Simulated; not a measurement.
# PbOYb3, HSE06: a self-consistent calculation at fixed positions

Program: an electronic-structure code (development build), plane waves with its own PAW datasets. The cell matches entry 1535983 of the Crystallography Open Database, at 0.975 times its volume per atom.

## Input

Lengths are in Å, energies in eV and positions fractional. Keys for the starting density, mixing and convergence are left out.

```yaml
crystal:
  lattice:
    - [4.818326, 0.0, 0.0]
    - [0.0, 4.818326, 0.0]
    - [0.0, 0.0, 4.818326]
  atoms:
    - { symbol: Pb, position: [0.0, 0.0, 0.0] }
    - { symbol: O, position: [0.5, 0.5, 0.5] }
    - { symbol: Yb, position: [0.0, 0.5, 0.5], spin: 1.0 }
    - { symbol: Yb, position: [0.5, 0.0, 0.5], spin: 1.0 }
    - { symbol: Yb, position: [0.5, 0.5, 0.0], spin: -1.0 }
kpoints:
  mp_grid: { grid: [2, 2, 2], shift: [0, 0, 0] }
magnetization:
  spin_polarized: true
scf:
  occupations: { method: gaussian, width: 0.0174 }
hamiltonian:
  pseudopotentials: { kind: paw }
  xc: hse06
basis:
  ecutwfc: 420
```

## Result

The hybrid ran on the mesh above. Its free energy and density were then corrected to a 4×4×4 mesh, by adding the change that a PBE run showed between the two meshes.

- Free energy: -53863.7471 eV per cell, -10772.7494 eV per atom (its zero depends on the PAW datasets)
- Valence electrons: 92
- Spin: collinear
- Total spin moment of the cell: about 0.0 μB

Electrons near each atom are the smooth valence density's integral over a sphere (radii in Å: Pb 1.40, O 0.95, Yb 1.40). The spheres may overlap, only waves up to 11 Å⁻¹ are summed, and the values aren't ionic charges. The spin moments are the program's own, from other spheres that don't overlap.

| Atom | Electrons | Spin moment, μB |
|---|---|---|
| Pb 1 | 12.22 | -0.11 |
| O 2 | 5.72 | -0.01 |
| Yb 3 | 22.19 | -0.02 |
| Yb 4 | 22.19 | -0.02 |
| Yb 5 | 22.18 | -0.02 |

Long-wave Fourier components of the smooth valence density, as its integral over the cell times exp(-iG·r), in electrons:

| h k l | d, Å | Re | Im |
|---|---|---|---|
| 0 0 1 | 4.818 | -14.8 | 0.00 |
| 0 1 0 | 4.818 | -14.8 | 0.00 |
| 1 0 0 | 4.818 | -14.8 | 0.00 |
| 0 1 1 | 3.407 | -4.31 | 0.00 |
| 0 1 -1 | 3.407 | -4.31 | 0.00 |
| 1 0 1 | 3.407 | -4.31 | 0.00 |
| 1 0 -1 | 3.407 | -4.31 | 0.00 |
| 1 1 0 | 3.407 | -4.34 | 0.00 |
| 1 -1 0 | 3.407 | -4.28 | 0.00 |
| 1 1 1 | 2.782 | 50.0 | 0.00 |
| 1 1 -1 | 2.782 | 50.0 | 0.00 |
| 1 -1 1 | 2.782 | 50.0 | 0.00 |
| 1 -1 -1 | 2.782 | 50.0 | 0.00 |
| 0 0 2 | 2.409 | 52.4 | 0.00 |

This state isn't known to be the ground state.
